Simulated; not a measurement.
# K4Ag2As2, PBE: a self-consistent calculation at fixed positions

Program: an electronic-structure code (development build), plane waves with its own PAW datasets. The cell matches entry 7209309 of the Crystallography Open Database, at 0.994 times its volume per atom.

## Input

Lengths are in Å, energies in eV and positions fractional. Keys for the starting density, mixing and convergence are left out.

```yaml
crystal:
  lattice:
    - [4.999656, 3.951824, 0.0]
    - [4.999656, -3.951824, 0.0]
    - [0.0, 0.0, -6.00757]
  atoms:
    - { symbol: K, position: [0.6873, 0.9699, 0.753] }
    - { symbol: K, position: [0.3127, 0.0301, 0.253] }
    - { symbol: K, position: [0.9699, 0.6873, 0.247] }
    - { symbol: K, position: [0.0301, 0.3127, 0.747] }
    - { symbol: Ag, position: [0.4982, 0.4982, 0.0] }
    - { symbol: Ag, position: [0.5018, 0.5018, 0.5] }
    - { symbol: As, position: [0.2419, 0.7581, 0.75] }
    - { symbol: As, position: [0.7581, 0.2419, 0.25] }
kpoints:
  mp_grid: { grid: [3, 3, 3], shift: [0.5, 0.5, 0.0] }
magnetization:
  spin_polarized: false
scf:
  occupations: { method: fermi_dirac }
  lower_state_search: "off"
hamiltonian:
  pseudopotentials: { kind: paw }
  xc: pbe
basis:
  ecutwfc: 420
```

## Result

- Free energy: -31047.7374 eV per cell, -3880.9672 eV per atom (its zero depends on the PAW datasets)
- Energy extrapolated to zero smearing: -31047.7371 eV per cell
- Valence electrons: 104
- k-points at the start of the run: 8
- Spin: not polarised

Electrons near each atom are the smooth valence density's integral over a sphere (radii in Å: K 1.40, Ag 1.40, As 1.40). The spheres may overlap, only waves up to 11 Å⁻¹ are summed, and the values aren't ionic charges.

| Atom | Electrons |
|---|---|
| K 1 | 7.84 |
| K 2 | 7.84 |
| K 3 | 7.84 |
| K 4 | 7.84 |
| Ag 5 | 18.11 |
| Ag 6 | 18.11 |
| As 7 | 14.07 |
| As 8 | 14.07 |

Long-wave Fourier components of the smooth valence density, as the integral over the cell of the density times exp(-iG·r), in electrons:

| h k l | d, Å | Re | Im |
|---|---|---|---|
| 0 1 0 | 6.201 | -23.9 | 0.00 |
| 1 0 0 | 6.201 | -23.9 | 0.00 |
| 1 1 0 | 5.000 | 43.1 | 0.00 |
| 0 1 1 | 4.315 | -15.1 | -0.08 |
| 0 1 -1 | 4.315 | 15.1 | -0.08 |
| 1 0 1 | 4.315 | 15.1 | -0.08 |
| 1 0 -1 | 4.315 | -15.1 | -0.08 |
| 1 -1 0 | 3.952 | 0.94 | 0.00 |
| 1 1 1 | 3.843 | 0.00 | 1.04 |
| 1 1 -1 | 3.843 | 0.00 | 1.04 |
| 1 -1 1 | 3.302 | -19.1 | 0.00 |
| 1 -1 -1 | 3.302 | 19.1 | 0.00 |
| 0 2 0 | 3.100 | 7.75 | 0.00 |
| 2 0 0 | 3.100 | 7.75 | 0.00 |

This state isn't known to be the ground state.
